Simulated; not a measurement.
# Zn4Au2Ag2, PBE: a self-consistent calculation at fixed positions

Program: an electronic-structure code (development build), plane waves with its own PAW datasets. The cell is a crystal's, with a point defect. It was generated, and needn't be a real material.

## Input

Lengths are in Å, energies in eV and positions fractional. Keys for the starting density, mixing and convergence are left out.

```yaml
crystal:
  lattice:
    - [-3.108294, 0.036907, 3.133894]
    - [3.098149, 0.01107, 3.123749]
    - [-0.025838, 6.322395, 0.047977]
  atoms:
    - { symbol: Zn, position: [0.017459, 0.51536, 0.25534] }
    - { symbol: Zn, position: [0.493601, 0.021697, 0.743086] }
    - { symbol: Au, position: [0.979655, 0.48358, 0.763732] }
    - { symbol: Zn, position: [0.487503, 0.973381, 0.255597] }
    - { symbol: Ag, position: [0.982349, 0.00299, 0.00858] }
    - { symbol: Ag, position: [0.4996, 0.49032, 0.478642] }
    - { symbol: Au, position: [0.001427, 0.000456, 0.508225] }
    - { symbol: Zn, position: [0.498003, 0.490831, 0.994867] }
kpoints:
  mp_grid: { grid: [4, 4, 3], shift: [0.5, 0.5, 0.0] }
magnetization:
  spin_polarized: false
scf:
  occupations: { method: fermi_dirac }
  lower_state_search: "off"
hamiltonian:
  pseudopotentials: { kind: paw }
  xc: pbe
basis:
  ecutwfc: 420
```

## Result

- Free energy: -54756.0726 eV per cell, -6844.5091 eV per atom (its zero depends on the PAW datasets)
- Energy extrapolated to zero smearing: -54756.0380 eV per cell
- Valence electrons: 124
- k-points at the start of the run: 24
- Spin: not polarised

Electrons near each atom are the smooth valence density's integral over a sphere (radii in Å: Zn 1.40, Au 1.40, Ag 1.40). The spheres may overlap, only waves up to 11 Å⁻¹ are summed, and the values aren't ionic charges.

| Atom | Electrons |
|---|---|
| Zn 1 | 11.36 |
| Zn 2 | 11.33 |
| Au 3 | 18.02 |
| Zn 4 | 11.38 |
| Ag 5 | 18.24 |
| Ag 6 | 18.25 |
| Au 7 | 17.97 |
| Zn 8 | 11.31 |

Long-wave Fourier components of the smooth valence density, as its integral over the cell times exp(-iG·r), in electrons:

| h k l | d, Å | Re | Im |
|---|---|---|---|
| 0 0 1 | 6.322 | -5.60 | 3.93 |
| 1 0 0 | 4.413 | 9.87 | 1.06 |
| 0 1 0 | 4.399 | -0.08 | -2.12 |
| 1 0 1 | 3.647 | 4.02 | 7.58 |
| 0 1 1 | 3.619 | 8.90 | -2.67 |
| 0 1 -1 | 3.603 | -1.03 | 2.54 |
| 1 0 -1 | 3.591 | 9.96 | -3.82 |
| 0 0 2 | 3.161 | 8.48 | 3.94 |
| 1 1 0 | 3.128 | 9.47 | 0.20 |
| 1 -1 0 | 3.103 | 8.73 | -0.48 |
| 1 1 1 | 2.821 | -1.32 | -3.59 |
| 1 -1 1 | 2.795 | -0.36 | -2.20 |
| 1 1 -1 | 2.787 | -4.39 | 5.14 |
| 1 -1 -1 | 2.777 | -5.39 | 6.05 |

This state isn't known to be the ground state.
